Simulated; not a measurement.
# Ba2Br2F2, r2SCAN: a self-consistent calculation at fixed positions

Program: an electronic-structure code (development build), plane waves with its own PAW datasets. The cell is disordered. It was generated, and needn't be a real material.

## Input

Lengths are in Å, energies in eV and positions fractional. Keys for the starting density, mixing and convergence are left out.

```yaml
crystal:
  lattice:
    - [5.912481, -0.470051, -0.961638]
    - [-0.300551, 5.570074, 0.923519]
    - [0.385356, 1.952227, 5.345518]
  atoms:
    - { symbol: Ba, position: [0.345017, 0.014315, 0.139071] }
    - { symbol: Ba, position: [0.822304, 0.560936, 0.440796] }
    - { symbol: Br, position: [0.879961, 0.261396, 0.096889] }
    - { symbol: Br, position: [0.681386, 0.917966, 0.791583] }
    - { symbol: F, position: [0.566971, 0.519003, 0.842128] }
    - { symbol: F, position: [0.037908, 0.053877, 0.647073] }
kpoints:
  mp_grid: { grid: [3, 4, 4], shift: [0.5, 0.5, 0.5] }
magnetization:
  spin_polarized: false
scf:
  occupations: { method: fermi_dirac }
  lower_state_search: "off"
hamiltonian:
  pseudopotentials: { kind: paw }
  xc: r2scan
basis:
  ecutwfc: 500
```

## Result

- Free energy: -19140.4751 eV per cell, -3190.0792 eV per atom (its zero depends on the PAW datasets)
- Energy extrapolated to zero smearing: -19140.4743 eV per cell
- Valence electrons: 48
- k-points at the start of the run: 24
- Spin: not polarised

Electrons near each atom are the smooth valence density's integral over a sphere (radii in Å: Ba 1.40, Br 1.40, F 0.96). The spheres may overlap, only waves up to 11 Å⁻¹ are summed, and the values aren't ionic charges.

| Atom | Electrons |
|---|---|
| Ba 1 | 7.30 |
| Ba 2 | 7.32 |
| Br 3 | 6.20 |
| Br 4 | 6.26 |
| F 5 | 6.74 |
| F 6 | 6.69 |

Long-wave Fourier components of the smooth valence density, as its integral over the cell times exp(-iG·r), in electrons:

| h k l | d, Å | Re | Im |
|---|---|---|---|
| 1 0 0 | 5.931 | 1.36 | 10.8 |
| 0 0 1 | 4.979 | 3.51 | 5.88 |
| 0 1 0 | 4.905 | 4.47 | -2.41 |
| 0 1 1 | 4.837 | -1.06 | -2.82 |
| 1 -1 -1 | 4.069 | 2.41 | -9.93 |
| 1 -1 0 | 4.019 | 6.42 | -3.52 |
| 1 0 -1 | 3.891 | -4.13 | 1.03 |
| 1 0 1 | 3.740 | -12.6 | -3.19 |
| 1 1 0 | 3.579 | 3.29 | -13.7 |
| 1 1 1 | 3.493 | -0.08 | 6.58 |
| 2 0 0 | 2.965 | 3.72 | -0.22 |
| 0 1 -1 | 2.874 | 0.72 | -2.09 |
| 0 1 2 | 2.833 | -10.3 | -14.2 |
| 0 2 1 | 2.792 | -0.75 | 11.1 |

This state isn't known to be the ground state.
